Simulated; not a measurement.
# La2HgFO2, r2SCAN: a self-consistent calculation at fixed positions

Program: an electronic-structure code (development build), plane waves with its own PAW datasets. The cell is a crystal's, with a point defect. It was generated, and needn't be a real material.

## Input

Lengths are in Å, energies in eV and positions fractional. Keys for the starting density, mixing and convergence are left out.

```yaml
crystal:
  lattice:
    - [4.397843, 0.013541, -0.142577]
    - [0.013541, 4.26946, -0.06044]
    - [-0.203479, -0.086257, 5.977819]
  atoms:
    - { symbol: La, position: [0.505862, 0.00602, 0.77866] }
    - { symbol: La, position: [0.024528, 0.493926, 0.211055] }
    - { symbol: Hg, position: [0.029209, 0.9748, 0.485623] }
    - { symbol: F, position: [0.491245, 0.491028, 0.507662] }
    - { symbol: O, position: [0.939225, 0.967024, 0.995771] }
    - { symbol: O, position: [0.49845, 0.540962, 0.03002] }
kpoints:
  mp_grid: { grid: [4, 4, 3], shift: [0.0, 0.0, 0.0] }
magnetization:
  spin_polarized: false
scf:
  occupations: { method: fermi_dirac }
hamiltonian:
  pseudopotentials: { kind: paw }
  xc: r2scan
total_charge: -2
basis:
  ecutwfc: 500
```

## Result

- Free energy: -28284.7944 eV per cell, -4714.1324 eV per atom (its zero depends on the PAW datasets)
- Energy extrapolated to zero smearing: -28284.7639 eV per cell
- Valence electrons: 63
- k-points at the start of the run: 26
- Spin: not polarised

Electrons near each atom are the smooth valence density's integral over a sphere (radii in Å: La 1.40, Hg 1.40, F 0.96, O 0.95). The spheres may overlap, only waves up to 11 Å⁻¹ are summed, and the values aren't ionic charges.

| Atom | Electrons |
|---|---|
| La 1 | 8.52 |
| La 2 | 8.57 |
| Hg 3 | 19.21 |
| F 4 | 6.77 |
| O 5 | 5.74 |
| O 6 | 5.71 |

Long-wave Fourier components of the smooth valence density, as its integral over the cell times exp(-iG·r), in electrons:

| h k l | d, Å | Re | Im |
|---|---|---|---|
| 0 0 1 | 5.966 | -9.51 | -2.10 |
| 1 0 0 | 4.390 | 8.91 | -2.09 |
| 0 1 0 | 4.268 | 9.31 | 4.12 |
| 1 0 -1 | 3.654 | -6.80 | 15.5 |
| 0 1 -1 | 3.519 | -8.64 | -9.14 |
| 1 0 1 | 3.429 | -9.00 | -5.52 |
| 0 1 1 | 3.426 | -7.57 | 9.47 |
| 1 1 0 | 3.068 | 18.2 | 2.50 |
| 1 -1 0 | 3.053 | 18.2 | -1.46 |
| 0 0 2 | 2.983 | 19.3 | -0.22 |
| 1 1 -1 | 2.805 | -10.4 | 2.84 |
| 1 -1 -1 | 2.747 | -9.57 | 7.43 |
| 1 -1 1 | 2.690 | -8.48 | 4.35 |
| 1 1 1 | 2.657 | -10.3 | -0.31 |

This state isn't known to be the ground state.
